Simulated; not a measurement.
# OH, PBE: a self-consistent calculation at fixed positions

Program: an electronic-structure code (development build), plane waves with its own PAW datasets. The system is an isolated atom, molecule or cluster in a periodic box.

## Input

Lengths are in Å, energies in eV and positions fractional. Keys for the starting density, mixing and convergence are left out.

```yaml
crystal:
  lattice:
    - [11.324956, 0.0, 0.0]
    - [0.0, 11.251709, 0.0]
    - [0.0, 0.0, 11.551601]
  atoms:
    - { symbol: O, position: [0.512295642, 0.46712175, 0.476452737], spin: 1.0 }
    - { symbol: H, position: [0.487704358, 0.53287825, 0.523547263], spin: 0.0 }
kpoints:
  mp_grid: { grid: [1, 1, 1], shift: [0.0, 0.0, 0.0] }
magnetization:
  spin_polarized: true
scf:
  occupations: { method: fermi_dirac, width: 0.0149 }
hamiltonian:
  pseudopotentials: { kind: paw }
  xc: pbe
basis:
  ecutwfc: 420
```

## Result

- Free energy: -580.2041 eV per cell, -290.1021 eV per atom (its zero depends on the PAW datasets)
- Energy extrapolated to zero smearing: -580.2041 eV per cell
- Valence electrons: 7
- k-points at the start of the run: 1
- Spin: collinear
- Total spin moment of the cell: about 1.0 μB

Electrons near each atom are the smooth valence density's integral over a sphere (radii in Å: O 0.95, H 0.66). The spheres may overlap, only waves up to 11 Å⁻¹ are summed, and the values aren't ionic charges. The spin moments are the program's own, from other spheres that don't overlap.

| Atom | Electrons | Spin moment, μB |
|---|---|---|
| O 1 | 5.50 | 0.31 |
| H 2 | 1.07 | 0.00 |

Long-wave Fourier components of the smooth valence density, as its integral over the cell times exp(-iG·r), in electrons:

| h k l | d, Å | Re | Im |
|---|---|---|---|
| 0 0 1 | 11.552 | -6.73 | -0.81 |
| 1 0 0 | 11.325 | -6.80 | 0.43 |
| 0 1 0 | 11.252 | -6.65 | -1.13 |
| 1 0 1 | 8.087 | 6.64 | 0.38 |
| 1 0 -1 | 8.087 | 6.45 | -1.20 |
| 0 1 1 | 8.060 | 6.23 | 1.87 |
| 0 1 -1 | 8.060 | 6.57 | 0.31 |
| 1 1 0 | 7.982 | 6.57 | 0.69 |
| 1 -1 0 | 7.982 | 6.37 | -1.51 |
| 1 1 1 | 6.567 | -6.24 | -1.44 |
| 1 1 -1 | 6.567 | -6.40 | 0.10 |
| 1 -1 1 | 6.567 | -6.39 | 0.71 |
| 1 -1 -1 | 6.567 | -5.87 | 2.19 |
| 0 0 2 | 5.776 | 6.00 | 1.48 |

This state isn't known to be the ground state.
